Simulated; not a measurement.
# Ni5Ho, PBE with spin-orbit coupling: a self-consistent calculation at fixed positions

Program: an electronic-structure code (development build), plane waves with its own PAW datasets. The cell is a known structure type with other elements put in, at an estimated volume. It was generated, and needn't be a real material.

## Input

Lengths are in Å, energies in eV and positions fractional. Keys for the starting density, mixing and convergence are left out.

```yaml
crystal:
  lattice:
    - [0.0, 3.361102, 3.361102]
    - [3.361102, 0.0, 3.361102]
    - [3.361102, 3.361102, 0.0]
  atoms:
    - { symbol: Ni, position: [0.625, 0.625, 0.625], spin: 2, spin_axis: [0.70711, 0.70711, 0.0] }
    - { symbol: Ni, position: [0.125, 0.625, 0.625], spin: 2, spin_axis: [0.70711, 0.70711, 0.0] }
    - { symbol: Ni, position: [0.625, 0.625, 0.125], spin: 2, spin_axis: [0.70711, 0.70711, 0.0] }
    - { symbol: Ni, position: [0.625, 0.125, 0.625], spin: 2, spin_axis: [0.70711, 0.70711, 0.0] }
    - { symbol: Ho, position: [0.0, 0.0, 0.0], spin: 4, spin_axis: [0.70711, 0.70711, 0.0] }
    - { symbol: Ni, position: [0.25, 0.25, 0.25], spin: 2, spin_axis: [0.70711, 0.70711, 0.0] }
kpoints:
  mp_grid: { grid: [5, 5, 5], shift: [0.0, 0.0, 0.0] }
magnetization:
  noncollinear: true
  spin_orbit: true
scf:
  occupations: { method: fermi_dirac }
hamiltonian:
  pseudopotentials: { kind: paw_fr }
  xc: pbe
basis:
  ecutwfc: 420
```

## Result

- Free energy: -40533.6279 eV per cell, -6755.6046 eV per atom (its zero depends on the PAW datasets)
- Energy extrapolated to zero smearing: -40533.4750 eV per cell
- Valence electrons: 111
- k-points at the start of the run: 45
- Spin: spinor wavefunctions
- Total spin moment of the cell: about (3.5, 3.5, 0.0) μB

Electrons near each atom are the smooth valence density's integral over a sphere (radii in Å: Ni 1.38, Ho 1.40). The spheres may overlap, only waves up to 11 Å⁻¹ are summed, and the values aren't ionic charges. The spin moments are the program's own, under a smooth weight round each atom that overlaps its neighbours', so an atom can show some of a neighbour's spin and they needn't add up to the total.

| Atom | Electrons | Spin moment (x, y, z), μB |
|---|---|---|
| Ni 1 | 17.89 | 0.18, 0.18, 0.00 |
| Ni 2 | 17.89 | 0.18, 0.18, 0.00 |
| Ni 3 | 17.89 | 0.18, 0.18, 0.00 |
| Ni 4 | 17.89 | 0.18, 0.18, 0.00 |
| Ho 5 | 19.09 | 2.46, 2.46, 0.00 |
| Ni 6 | 17.42 | 0.32, 0.32, 0.00 |

Long-wave Fourier components of the smooth valence density, as the integral over the cell of the density times exp(-iG·r), in electrons:

| h k l | d, Å | Re | Im |
|---|---|---|---|
| 0 0 1 | 3.881 | -5.62 | 6.25 |
| 0 1 0 | 3.881 | -5.62 | 6.25 |
| 1 0 0 | 3.881 | -5.62 | 6.25 |
| 1 1 1 | 3.881 | -5.62 | -6.25 |
| 0 1 1 | 3.361 | 0.17 | 0.00 |
| 1 0 1 | 3.361 | 0.17 | 0.00 |
| 1 1 0 | 3.361 | 0.17 | 0.00 |
| 1 2 1 | 2.377 | 23.0 | 0.00 |
| 2 1 1 | 2.377 | 23.0 | 0.00 |
| 0 1 -1 | 2.377 | 23.0 | 0.00 |
| 1 0 -1 | 2.377 | 23.0 | 0.00 |
| 1 1 2 | 2.377 | 23.0 | 0.00 |
| 1 -1 0 | 2.377 | 23.0 | 0.00 |
| 0 1 2 | 2.027 | 24.3 | 25.5 |

This state isn't known to be the ground state. An open f shell has many self-consistent states, and a run often ends in a higher one.
